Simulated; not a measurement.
# Cs8P11, a composed functional: a self-consistent calculation at fixed positions

Program: an electronic-structure code (development build), plane waves with its own PAW datasets. The cell is a crystal's, with a point defect. It was generated, and needn't be a real material.

## Input

Lengths are in Å, energies in eV and positions fractional. Keys for the starting density, mixing and convergence are left out.

```yaml
crystal:
  lattice:
    - [0.017835, -7.295164, 4.630129]
    - [4.860827, -0.001174, 4.647106]
    - [-4.802247, 7.288266, 9.230453]
  atoms:
    - { symbol: Cs, position: [0.122864, 0.123557, 0.625101] }
    - { symbol: Cs, position: [0.626789, 0.620822, 0.125668] }
    - { symbol: Cs, position: [0.36937, 0.377382, 0.871529] }
    - { symbol: Cs, position: [0.870817, 0.877131, 0.375369] }
    - { symbol: P, position: [0.487075, 0.633425, 0.634866] }
    - { symbol: P, position: [0.987424, 0.137586, 0.133587] }
    - { symbol: P, position: [0.206626, 0.061386, 0.061827] }
    - { symbol: P, position: [0.009589, 0.860839, 0.866948] }
    - { symbol: P, position: [0.509052, 0.368707, 0.365116] }
    - { symbol: P, position: [0.301788, 0.43209, 0.442127] }
    - { symbol: P, position: [0.795534, 0.93034, 0.939473] }
    - { symbol: P, position: [0.288201, 0.578457, 0.569394] }
    - { symbol: P, position: [0.787922, 0.067408, 0.071757] }
    - { symbol: P, position: [0.213666, 0.929216, 0.928667] }
    - { symbol: P, position: [0.714503, 0.431667, 0.428283] }
    - { symbol: Cs, position: [0.356682, 0.92985, 0.357079] }
    - { symbol: Cs, position: [0.853359, 0.432111, 0.854325] }
    - { symbol: Cs, position: [0.143267, 0.568484, 0.143391] }
    - { symbol: Cs, position: [0.645337, 0.062961, 0.640838] }
kpoints:
  mp_grid: { grid: [3, 3, 2], shift: [0.5, 0.0, 0.0] }
magnetization:
  spin_polarized: false
scf:
  occupations: { method: gaussian, width: 0.0894 }
  lower_state_search: "off"
hamiltonian:
  pseudopotentials: { kind: paw }
  xc: { exchange: { rpw86: 0.24, pbe: 0.76 }, correlation: lda }
basis:
  ecutwfc: 420
```

## Result

- Free energy: -54503.1727 eV per cell, -2868.5880 eV per atom (its zero depends on the PAW datasets)
- Energy extrapolated to zero smearing: -54503.1452 eV per cell
- Valence electrons: 127
- k-points at the start of the run: 10
- Spin: not polarised

Electrons near each atom are the smooth valence density's integral over a sphere (radii in Å: Cs 1.40, P 1.39). The spheres may overlap, only waves up to 11 Å⁻¹ are summed, and the values aren't ionic charges.

| Atom | Electrons |
|---|---|
| Cs 1 | 6.71 |
| Cs 2 | 6.71 |
| Cs 3 | 6.71 |
| Cs 4 | 6.71 |
| P 5 | 4.66 |
| P 6 | 4.91 |
| P 7 | 4.91 |
| P 8 | 4.92 |
| P 9 | 4.92 |
| P 10 | 4.96 |
| P 11 | 4.94 |
| P 12 | 5.00 |
| P 13 | 4.93 |
| P 14 | 4.91 |
| P 15 | 4.55 |
| Cs 16 | 6.73 |
| Cs 17 | 6.73 |
| Cs 18 | 6.74 |
| Cs 19 | 6.73 |

Long-wave Fourier components of the smooth valence density, as its integral over the cell times exp(-iG·r), in electrons:

| h k l | d, Å | Re | Im |
|---|---|---|---|
| 0 0 1 | 12.116 | 4.00 | -1.70 |
| 1 0 0 | 7.858 | 1.03 | -3.90 |
| 1 0 -1 | 7.293 | 14.9 | 2.99 |
| 1 1 0 | 6.103 | 13.8 | 3.59 |
| 0 1 1 | 6.101 | 9.70 | 2.84 |
| 1 0 1 | 6.062 | 14.9 | 3.81 |
| 0 0 2 | 6.058 | 10.6 | 2.61 |
| 0 1 0 | 5.981 | 3.33 | -0.86 |
| 1 1 1 | 5.776 | -2.44 | -3.13 |
| 1 0 -2 | 5.343 | 3.18 | -1.63 |
| 1 1 -1 | 5.174 | 0.55 | -3.22 |
| 0 1 2 | 5.038 | 1.81 | -3.24 |
| 0 1 -1 | 4.842 | -4.51 | 0.20 |
| 1 1 2 | 4.627 | -5.12 | 1.80 |

This state isn't known to be the ground state.
